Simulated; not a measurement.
# TaF3, a composed functional: a self-consistent calculation at fixed positions

Program: an electronic-structure code (development build), plane waves with its own PAW datasets. The cell is strained, with displaced atoms. It was generated, and needn't be a real material.

## Input

Lengths are in Å, energies in eV and positions fractional. Keys for the starting density, mixing and convergence are left out.

```yaml
crystal:
  lattice:
    - [3.96349, -0.025502, 0.022477]
    - [-0.025502, 3.960803, -0.033531]
    - [0.022477, -0.033531, 4.08793]
  atoms:
    - { symbol: Ta, position: [0.993464, 0.007118, 0.009236] }
    - { symbol: F, position: [0.482112, 0.986367, 0.998055] }
    - { symbol: F, position: [0.997081, 0.49146, 0.022042] }
    - { symbol: F, position: [0.016145, 0.010202, 0.504667] }
kpoints:
  mp_grid: { grid: [3, 3, 3], shift: [0, 0, 0] }
magnetization:
  spin_polarized: false
scf:
  occupations: { method: cold, width: 0.1199 }
hamiltonian:
  pseudopotentials: { kind: paw }
  xc:
    exchange: pbe
    correlation: pbe
    exx: { coeff: 0.118, omega: 0.166 }
basis:
  ecutwfc: 420
```

## Result

The hybrid ran on the mesh above. Its free energy and density were then corrected to a 5×5×5 mesh, by adding the change that a PBE run showed between the two meshes.

- Free energy: -12357.9500 eV per cell, -3089.4875 eV per atom (its zero depends on the PAW datasets)
- Valence electrons: 34
- k-points at the start of the run: 14
- Spin: not polarised

Electrons near each atom are the smooth valence density's integral over a sphere (radii in Å: Ta 1.40, F 0.96). The spheres may overlap, only waves up to 11 Å⁻¹ are summed, and the values aren't ionic charges.

| Atom | Electrons |
|---|---|
| Ta 1 | 11.83 |
| F 2 | 6.83 |
| F 3 | 6.83 |
| F 4 | 6.79 |

Long-wave Fourier components of the smooth valence density, as its integral over the cell times exp(-iG·r), in electrons:

| h k l | d, Å | Re | Im |
|---|---|---|---|
| 0 0 1 | 4.087 | 14.6 | -1.09 |
| 1 0 0 | 3.963 | 14.5 | -0.85 |
| 0 1 0 | 3.960 | 14.5 | -0.56 |
| 0 1 -1 | 2.868 | 0.98 | -0.36 |
| 1 0 1 | 2.861 | 0.94 | -0.71 |
| 1 0 -1 | 2.830 | 0.78 | 1.29 |
| 0 1 1 | 2.821 | 0.81 | 0.82 |
| 1 -1 0 | 2.819 | 0.83 | 0.38 |
| 1 1 0 | 2.784 | 0.82 | -2.30 |
| 1 -1 1 | 2.342 | -9.06 | 1.06 |
| 1 1 -1 | 2.305 | -8.88 | -0.94 |
| 1 -1 -1 | 2.300 | -9.10 | 0.17 |
| 1 1 1 | 2.297 | -8.89 | -0.07 |
| 0 0 2 | 2.044 | 15.8 | -1.68 |

This state isn't known to be the ground state.
